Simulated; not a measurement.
# Rh2Mo2N4, PBE: a self-consistent calculation at fixed positions

Program: an electronic-structure code (development build), plane waves with its own PAW datasets. The cell is a known structure type with other elements put in, then strained and with its atoms displaced. It was generated, and needn't be a real material.

## Input

Lengths are in Å, energies in eV and positions fractional. Keys for the starting density, mixing and convergence are left out.

```yaml
crystal:
  lattice:
    - [2.760536, -0.143239, -0.022479]
    - [-1.504313, 2.435474, -0.030128]
    - [-0.081477, -0.173135, 10.636639]
  atoms:
    - { symbol: Rh, position: [0.024331, 0.005338, 0.000897] }
    - { symbol: Rh, position: [0.981642, 0.991455, 0.501969] }
    - { symbol: Mo, position: [0.326207, 0.661204, 0.746661] }
    - { symbol: Mo, position: [0.672526, 0.347922, 0.251302] }
    - { symbol: "N", position: [0.338259, 0.656732, 0.138758] }
    - { symbol: "N", position: [0.673993, 0.338576, 0.640029] }
    - { symbol: "N", position: [0.337617, 0.678308, 0.359481] }
    - { symbol: "N", position: [0.667405, 0.331939, 0.85998] }
kpoints:
  mp_grid: { grid: [8, 8, 2], shift: [0.5, 0.5, 0.0] }
magnetization:
  spin_polarized: false
scf:
  occupations: { method: fermi_dirac }
  lower_state_search: "off"
hamiltonian:
  pseudopotentials: { kind: paw }
  xc: pbe
basis:
  ecutwfc: 420
```

## Result

- Free energy: -24248.0685 eV per cell, -3031.0086 eV per atom (its zero depends on the PAW datasets)
- Energy extrapolated to zero smearing: -24248.0069 eV per cell
- Valence electrons: 82
- k-points at the start of the run: 64
- Spin: not polarised

Electrons near each atom are the smooth valence density's integral over a sphere (radii in Å: Rh 1.40, Mo 1.40, N 1.02). The spheres may overlap, only waves up to 11 Å⁻¹ are summed, and the values aren't ionic charges.

| Atom | Electrons |
|---|---|
| Rh 1 | 16.78 |
| Rh 2 | 16.80 |
| Mo 3 | 14.40 |
| Mo 4 | 14.34 |
| N 5 | 5.26 |
| N 6 | 5.36 |
| N 7 | 5.32 |
| N 8 | 5.25 |

Long-wave Fourier components of the smooth valence density, as its integral over the cell times exp(-iG·r), in electrons:

| h k l | d, Å | Re | Im |
|---|---|---|---|
| 0 0 1 | 10.631 | -0.34 | 0.12 |
| 0 0 2 | 5.315 | 2.99 | -0.82 |
| 0 0 3 | 3.543 | 0.84 | 0.21 |
| 0 0 4 | 2.658 | 21.6 | -0.48 |
| 1 -1 0 | 2.490 | 6.18 | -0.61 |
| 1 -1 1 | 2.425 | -2.91 | -1.93 |
| 1 -1 -1 | 2.423 | 3.38 | -1.07 |
| 0 1 0 | 2.353 | 5.10 | 0.38 |
| 0 1 -1 | 2.315 | 2.35 | -1.17 |
| 0 1 1 | 2.281 | -2.36 | -0.65 |
| 1 0 0 | 2.272 | 5.86 | -0.18 |
| 1 -1 2 | 2.256 | 22.4 | -0.79 |
| 1 -1 -2 | 2.253 | 21.5 | 0.23 |
| 1 0 -1 | 2.237 | -2.81 | -2.37 |

This state isn't known to be the ground state.
